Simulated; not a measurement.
# Te2K4Be12, a composed functional: a self-consistent calculation at fixed positions

Program: an electronic-structure code (development build), plane waves with its own PAW datasets. The cell is a slab in vacuum. It was generated, and needn't be a real material.

## Input

Lengths are in Å, energies in eV and positions fractional. Keys for the starting density, mixing and convergence are left out.

```yaml
crystal:
  lattice:
    - [10.191729, 0.0, 0.0]
    - [1.383867, -5.758024, 0.0]
    - [0.0, 0.0, 20.83746996]
  atoms:
    - { symbol: Te, position: [0.775685, 0.856585, 0.43546057] }
    - { symbol: Te, position: [0.343301, 0.560552, 0.55914181] }
    - { symbol: K, position: [0.140446, 0.65791, 0.4098496] }
    - { symbol: K, position: [0.698301, 0.378126, 0.53173328] }
    - { symbol: K, position: [0.420342, 0.02921, 0.47079267] }
    - { symbol: K, position: [0.98238, 0.734654, 0.592081] }
    - { symbol: Be, position: [0.138275, 0.172464, 0.40791901] }
    - { symbol: Be, position: [0.705711, 0.880175, 0.53004411] }
    - { symbol: Be, position: [0.42226, 0.539455, 0.46850158] }
    - { symbol: Be, position: [0.978853, 0.236177, 0.5905692] }
    - { symbol: Be, position: [0.919251, 0.03516, 0.47333505] }
    - { symbol: Be, position: [0.485032, 0.732985, 0.58905248] }
    - { symbol: Be, position: [0.924801, 0.527453, 0.47090025] }
    - { symbol: Be, position: [0.484528, 0.241053, 0.59008553] }
    - { symbol: Be, position: [0.632982, 0.695114, 0.41022899] }
    - { symbol: Be, position: [0.198623, 0.379933, 0.53495231] }
    - { symbol: Be, position: [0.639, 0.170002, 0.40989066] }
    - { symbol: Be, position: [0.200597, 0.884703, 0.53162406] }
kpoints:
  mp_grid: { grid: [2, 3, 1], shift: [0.5, 0.5, 0.0] }
magnetization:
  spin_polarized: false
scf:
  occupations: { method: fermi_dirac, width: 0.0417 }
  lower_state_search: "off"
hamiltonian:
  pseudopotentials: { kind: paw }
  xc:
    exchange: { pbe: { weight: 1.0, kappa: 0.532, mu: 0.2676 } }
    correlation: pbe
efield:
  axis: 3
  dipole_correction: true
basis:
  ecutwfc: 420
```

## Result

- Free energy: -21280.1916 eV per cell, -1182.2329 eV per atom (its zero depends on the PAW datasets)
- Energy extrapolated to zero smearing: -21280.1689 eV per cell
- Valence electrons: 92
- k-points at the start of the run: 3
- Spin: not polarised

Electrons near each atom are the smooth valence density's integral over a sphere (radii in Å: Te 1.40, K 1.40, Be 1.31). The spheres may overlap, only waves up to 11 Å⁻¹ are summed, and the values aren't ionic charges.

| Atom | Electrons |
|---|---|
| Te 1 | 14.79 |
| Te 2 | 14.82 |
| K 3 | 7.94 |
| K 4 | 8.01 |
| K 5 | 8.02 |
| K 6 | 7.95 |
| Be 7 | 1.23 |
| Be 8 | 1.84 |
| Be 9 | 1.91 |
| Be 10 | 1.24 |
| Be 11 | 1.73 |
| Be 12 | 1.79 |
| Be 13 | 1.57 |
| Be 14 | 1.60 |
| Be 15 | 1.91 |
| Be 16 | 1.82 |
| Be 17 | 1.69 |
| Be 18 | 1.66 |

Long-wave Fourier components of the smooth valence density, as its integral over the cell times exp(-iG·r), in electrons:

| h k l | d, Å | Re | Im |
|---|---|---|---|
| 0 0 1 | 20.837 | -82.8 | -0.17 |
| 0 0 2 | 10.419 | 58.8 | 0.22 |
| 1 0 0 | 9.909 | -3.19 | 1.12 |
| 1 0 1 | 8.949 | 9.52 | -3.19 |
| 1 0 -1 | 8.949 | -0.98 | 0.49 |
| 1 0 2 | 7.180 | -16.6 | 5.38 |
| 1 0 -2 | 7.180 | 2.63 | -1.55 |
| 0 0 3 | 6.946 | -28.9 | -0.05 |
| 0 1 0 | 5.758 | -6.25 | 21.0 |
| 1 0 3 | 5.688 | 22.3 | -7.15 |
| 1 0 -3 | 5.688 | -2.41 | 2.17 |
| 1 1 0 | 5.577 | 1.99 | 24.0 |
| 0 1 1 | 5.550 | 7.90 | -26.4 |
| 0 1 -1 | 5.550 | 3.04 | -9.80 |

This state isn't known to be the ground state.
